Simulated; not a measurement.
# Sb2TeS2, r2SCAN: a self-consistent calculation at fixed positions

Program: an electronic-structure code (development build), plane waves with its own PAW datasets. The cell is a known structure type with other elements put in, then strained and with its atoms displaced. It was generated, and needn't be a real material.

## Input

Lengths are in Å, energies in eV and positions fractional. Keys for the starting density, mixing and convergence are left out.

```yaml
crystal:
  lattice:
    - [2.013764, 3.504805, -0.008]
    - [-2.006736, 3.500748, -0.006737]
    - [-0.005362, -2.355527, 9.636741]
  atoms:
    - { symbol: Sb, position: [0.379923, 0.408441, 0.140172], spin: 0.2 }
    - { symbol: Sb, position: [0.542019, 0.626869, 0.811574], spin: 0.2 }
    - { symbol: Te, position: [0.200995, 0.203491, 0.631435], spin: 0.2 }
    - { symbol: S, position: [0.739728, 0.750701, 0.329739], spin: 0.2 }
    - { symbol: S, position: [0.998416, 0.974602, 0.99336], spin: 0.2 }
kpoints:
  mp_grid: { grid: [5, 5, 2], shift: [0.0, 0.0, 0.0] }
magnetization:
  spin_polarized: true
scf:
  occupations: { method: fermi_dirac, width: 0.0323 }
hamiltonian:
  pseudopotentials: { kind: paw }
  xc: r2scan
basis:
  ecutwfc: 500
total_charge: -1.0
```

## Result

- Free energy: -21795.8136 eV per cell, -4359.1627 eV per atom (its zero depends on the PAW datasets)
- Energy extrapolated to zero smearing: -21795.8081 eV per cell
- Valence electrons: 59
- k-points at the start of the run: 26
- Spin: collinear, with every site's spin moment under 0.01 μB

Electrons near each atom are the smooth valence density's integral over a sphere (radii in Å: Sb 1.40, Te 1.40, S 1.32). The spheres may overlap, only waves up to 11 Å⁻¹ are summed, and the values aren't ionic charges.

| Atom | Electrons |
|---|---|
| Sb 1 | 12.99 |
| Sb 2 | 13.13 |
| Te 3 | 14.18 |
| S 4 | 5.17 |
| S 5 | 5.42 |

Long-wave Fourier components of the smooth valence density, as its integral over the cell times exp(-iG·r), in electrons:

| h k l | d, Å | Re | Im |
|---|---|---|---|
| 0 0 1 | 9.632 | 6.86 | 8.53 |
| 0 0 2 | 4.816 | -9.76 | -11.7 |
| 1 1 -1 | 3.479 | -5.56 | 8.22 |
| 1 0 0 | 3.464 | -10.4 | -10.8 |
| 0 1 0 | 3.458 | -8.87 | -4.65 |
| 1 1 0 | 3.401 | -1.68 | -4.63 |
| 1 0 -1 | 3.394 | -9.41 | 2.57 |
| 0 1 -1 | 3.388 | -6.19 | 2.71 |
| 0 0 3 | 3.211 | -2.95 | -1.50 |
| 1 1 -2 | 3.157 | -7.58 | -1.83 |
| 1 0 1 | 3.139 | -4.38 | 1.29 |
| 0 1 1 | 3.136 | -7.00 | 6.85 |
| 1 0 -2 | 2.991 | 28.3 | 1.25 |
| 1 1 1 | 2.990 | 29.5 | 5.78 |

This state isn't known to be the ground state.
